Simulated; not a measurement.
# O4Co2La2, r2SCAN: a self-consistent calculation at fixed positions

Program: an electronic-structure code (development build), plane waves with its own PAW datasets. The cell is a known structure type with other elements put in, at an estimated volume. It was generated, and needn't be a real material.

## Input

Lengths are in Å, energies in eV and positions fractional. Keys for the starting density, mixing and convergence are left out.

```yaml
crystal:
  lattice:
    - [3.16976137, 0.0, 0.0]
    - [-3.16976037, 5.49018725, 0.0]
    - [-1.58488019, 0.91503154, 5.25009059]
  atoms:
    - { symbol: O, position: [0.2417, 0.37915, 0.7251] }
    - { symbol: O, position: [0.2417, 0.87915, 0.7251] }
    - { symbol: O, position: [0.7583, 0.12085, 0.2749] }
    - { symbol: O, position: [0.7583, 0.62085, 0.2749] }
    - { symbol: Co, position: [0.5, 0.25, 0.5] }
    - { symbol: Co, position: [0.5, 0.75, 0.5] }
    - { symbol: La, position: [0.0, 0.0, 0.0] }
    - { symbol: La, position: [0.0, 0.5, 0.0] }
  symmetry: { detect: false, time_reversal: true }
kpoints:
  mp_grid: { grid: [7, 4, 4], shift: [0.0, 0.0, 0.0] }
magnetization:
  spin_polarized: true
scf:
  occupations: { method: fermi_dirac }
  lower_state_search: "off"
hamiltonian:
  pseudopotentials: { kind: paw }
  xc: r2scan
basis:
  ecutwfc: 500
```

## Result

- Free energy: -25070.7214 eV per cell, -3133.8402 eV per atom (its zero depends on the PAW datasets)
- Energy extrapolated to zero smearing: -25070.6926 eV per cell
- Valence electrons: 80
- k-points at the start of the run: 58
- Spin: collinear
- Total spin moment of the cell: about 0.0 μB

Electrons near each atom are the smooth valence density's integral over a sphere (radii in Å: O 0.95, Co 1.39, La 1.40). The spheres may overlap, only waves up to 11 Å⁻¹ are summed, and the values aren't ionic charges. The spin moments are the program's own, from other spheres that don't overlap.

| Atom | Electrons | Spin moment, μB |
|---|---|---|
| O 1 | 5.81 | -0.03 |
| O 2 | 5.81 | 0.03 |
| O 3 | 5.81 | -0.03 |
| O 4 | 5.81 | 0.03 |
| Co 5 | 16.55 | -2.08 |
| Co 6 | 16.55 | 2.08 |
| La 7 | 8.74 | 0.00 |
| La 8 | 8.74 | 0.00 |

Long-wave Fourier components of the smooth valence density, as its integral over the cell times exp(-iG·r), in electrons:

| h k l | d, Å | Re | Im |
|---|---|---|---|
| 0 0 1 | 5.250 | -18.5 | 0.00 |
| 1 0 0 | 2.704 | -16.3 | 0.00 |
| 0 2 0 | 2.704 | -16.3 | 0.00 |
| 1 -2 -1 | 2.704 | -16.3 | 0.00 |
| 0 0 2 | 2.625 | 14.0 | 0.00 |
| 1 0 -1 | 2.592 | 13.2 | 0.00 |
| 0 2 1 | 2.592 | 13.2 | 0.00 |
| 1 -2 0 | 2.592 | 13.2 | 0.00 |
| 1 0 1 | 2.252 | 39.5 | 0.00 |
| 1 -2 -2 | 2.252 | 39.5 | 0.00 |
| 0 2 -1 | 2.252 | 39.4 | 0.00 |
| 1 0 -2 | 2.070 | -13.5 | 0.00 |
| 0 2 2 | 2.070 | -13.5 | 0.00 |
| 1 -2 1 | 2.070 | -13.5 | 0.00 |

This state isn't known to be the ground state.
